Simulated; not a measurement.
# Ba4Sb4Li4, PBE: a self-consistent calculation at fixed positions

Program: an electronic-structure code (development build), plane waves with its own PAW datasets. The cell is a slab in vacuum. It was generated, and needn't be a real material.

## Input

Lengths are in Å, energies in eV and positions fractional. Keys for the starting density, mixing and convergence are left out.

```yaml
crystal:
  lattice:
    - [4.900225, 0.0, 0.0]
    - [-0.105668, 8.947886, 0.0]
    - [0.0, 0.0, 24.47150469]
  atoms:
    - { symbol: Ba, position: [0.904124, 0.984406, 0.35251464] }
    - { symbol: Ba, position: [0.409192, 0.983498, 0.52404354] }
    - { symbol: Ba, position: [0.951724, 0.488767, 0.34734276] }
    - { symbol: Ba, position: [0.352319, 0.49702, 0.53414324] }
    - { symbol: Sb, position: [0.987232, 0.229748, 0.47697496] }
    - { symbol: Sb, position: [0.463076, 0.271942, 0.65265724] }
    - { symbol: Sb, position: [0.322562, 0.77807, 0.41270198] }
    - { symbol: Sb, position: [0.943566, 0.759672, 0.58287288] }
    - { symbol: Li, position: [0.399605, 0.215242, 0.40648611] }
    - { symbol: Li, position: [0.895734, 0.258361, 0.57380333] }
    - { symbol: Li, position: [0.897158, 0.720881, 0.46260676] }
    - { symbol: Li, position: [0.425514, 0.745879, 0.63018771] }
kpoints:
  mp_grid: { grid: [4, 2, 1], shift: [0.5, 0.0, 0.0] }
magnetization:
  spin_polarized: false
scf:
  occupations: { method: fermi_dirac, width: 0.0136 }
  lower_state_search: "off"
hamiltonian:
  pseudopotentials: { kind: paw }
  xc: pbe
efield:
  axis: 3
  dipole_correction: true
basis:
  ecutwfc: 420
```

## Result

- Free energy: -50558.6548 eV per cell, -4213.2212 eV per atom (its zero depends on the PAW datasets)
- Energy extrapolated to zero smearing: -50558.6486 eV per cell
- Valence electrons: 112
- k-points at the start of the run: 4
- Spin: not polarised

Electrons near each atom are the smooth valence density's integral over a sphere (radii in Å: Ba 1.40, Sb 1.40, Li 1.40). The spheres may overlap, only waves up to 11 Å⁻¹ are summed, and the values aren't ionic charges.

| Atom | Electrons |
|---|---|
| Ba 1 | 7.36 |
| Ba 2 | 7.40 |
| Ba 3 | 7.30 |
| Ba 4 | 7.39 |
| Sb 5 | 13.23 |
| Sb 6 | 12.91 |
| Sb 7 | 13.22 |
| Sb 8 | 13.18 |
| Li 9 | 2.56 |
| Li 10 | 2.73 |
| Li 11 | 2.73 |
| Li 12 | 2.55 |

Long-wave Fourier components of the smooth valence density, as the integral over the cell of the density times exp(-iG·r), in electrons:

| h k l | d, Å | Re | Im |
|---|---|---|---|
| 0 0 1 | 24.471 | -89.6 | -1.37 |
| 0 0 2 | 12.236 | 39.7 | 0.70 |
| 0 1 0 | 8.948 | 3.05 | 0.79 |
| 0 1 1 | 8.404 | 4.29 | -6.26 |
| 0 1 -1 | 8.404 | -11.5 | 0.54 |
| 0 0 3 | 8.157 | 3.28 | 1.13 |
| 0 1 2 | 7.223 | -2.91 | 10.3 |
| 0 1 -2 | 7.223 | 11.6 | -0.26 |
| 0 0 4 | 6.118 | -17.6 | -2.02 |
| 0 1 3 | 6.028 | -5.86 | -5.21 |
| 0 1 -3 | 6.028 | -1.22 | 4.69 |
| 0 1 4 | 5.050 | 13.8 | -9.66 |
| 0 1 -4 | 5.050 | -11.8 | -15.5 |
| 1 0 0 | 4.900 | 8.09 | -11.3 |

This state isn't known to be the ground state.
